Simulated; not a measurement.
# YbGe2Al2, a composed functional: a self-consistent calculation at fixed positions

Program: an electronic-structure code (development build), plane waves with its own PAW datasets. The cell is strained, with displaced atoms. It was generated, and needn't be a real material.

## Input

Lengths are in Å, energies in eV and positions fractional. Keys for the starting density, mixing and convergence are left out.

```yaml
crystal:
  lattice:
    - [2.104937, 3.626579, 0.009319]
    - [-2.158703, 3.65762, 0.089677]
    - [-0.135665, 0.096492, 6.969798]
  atoms:
    - { symbol: Yb, position: [0.074447, 0.05577, 0.969611], spin: 1.0 }
    - { symbol: Ge, position: [0.349081, 0.288074, 0.74031], spin: 0.0 }
    - { symbol: Ge, position: [0.627166, 0.636921, 0.275812], spin: 0.0 }
    - { symbol: Al, position: [0.3895, 0.314623, 0.391648], spin: 0.0 }
    - { symbol: Al, position: [0.704253, 0.609033, 0.624857], spin: 0.0 }
kpoints:
  mp_grid: { grid: [3, 3, 2], shift: [0, 0, 0] }
magnetization:
  spin_polarized: true
scf:
  occupations: { method: fermi_dirac, width: 0.12 }
hamiltonian:
  pseudopotentials: { kind: paw }
  xc: { exchange: pbe, correlation: pbe, exx: { coeff: 0.293 } }
basis:
  ecutwfc: 420
```

## Result

The hybrid ran on the mesh above. Its free energy and density were then corrected to a 5×5×3 mesh, by adding the change that a PBE run showed between the two meshes.

- Free energy: -23459.3820 eV per cell, -4691.8764 eV per atom (its zero depends on the PAW datasets)
- Valence electrons: 58
- k-points at the start of the run: 10
- Spin: collinear
- Total spin moment of the cell: about -0.1 μB

Electrons near each atom are the smooth valence density's integral over a sphere (radii in Å: Yb 1.40, Ge 1.40, Al 1.40). The spheres may overlap, only waves up to 11 Å⁻¹ are summed, and the values aren't ionic charges. The spin moments are the program's own, from other spheres that don't overlap.

| Atom | Electrons | Spin moment, μB |
|---|---|---|
| Yb 1 | 22.22 | 0.00 |
| Ge 2 | 13.42 | 0.00 |
| Ge 3 | 13.28 | 0.00 |
| Al 4 | 2.27 | -0.01 |
| Al 5 | 2.22 | -0.01 |

Long-wave Fourier components of the smooth valence density, as its integral over the cell times exp(-iG·r), in electrons:

| h k l | d, Å | Re | Im |
|---|---|---|---|
| 0 0 1 | 6.964 | 15.4 | 4.46 |
| 0 1 0 | 3.700 | 6.43 | -8.95 |
| 1 0 0 | 3.655 | 1.42 | -9.02 |
| 1 1 0 | 3.641 | 3.85 | -15.9 |
| 0 0 2 | 3.482 | -3.76 | 8.81 |
| 0 1 1 | 3.333 | 36.3 | 0.75 |
| 1 1 1 | 3.263 | -2.12 | -14.9 |
| 1 0 -1 | 3.262 | 0.92 | -12.7 |
| 1 0 1 | 3.212 | 33.3 | -4.24 |
| 0 1 -1 | 3.206 | -0.33 | -13.3 |
| 1 1 -1 | 3.191 | 26.7 | -7.56 |
| 0 1 2 | 2.597 | 19.7 | 1.17 |
| 1 1 2 | 2.551 | 23.3 | -4.10 |
| 1 0 -2 | 2.546 | 23.2 | -8.63 |

This state isn't known to be the ground state.
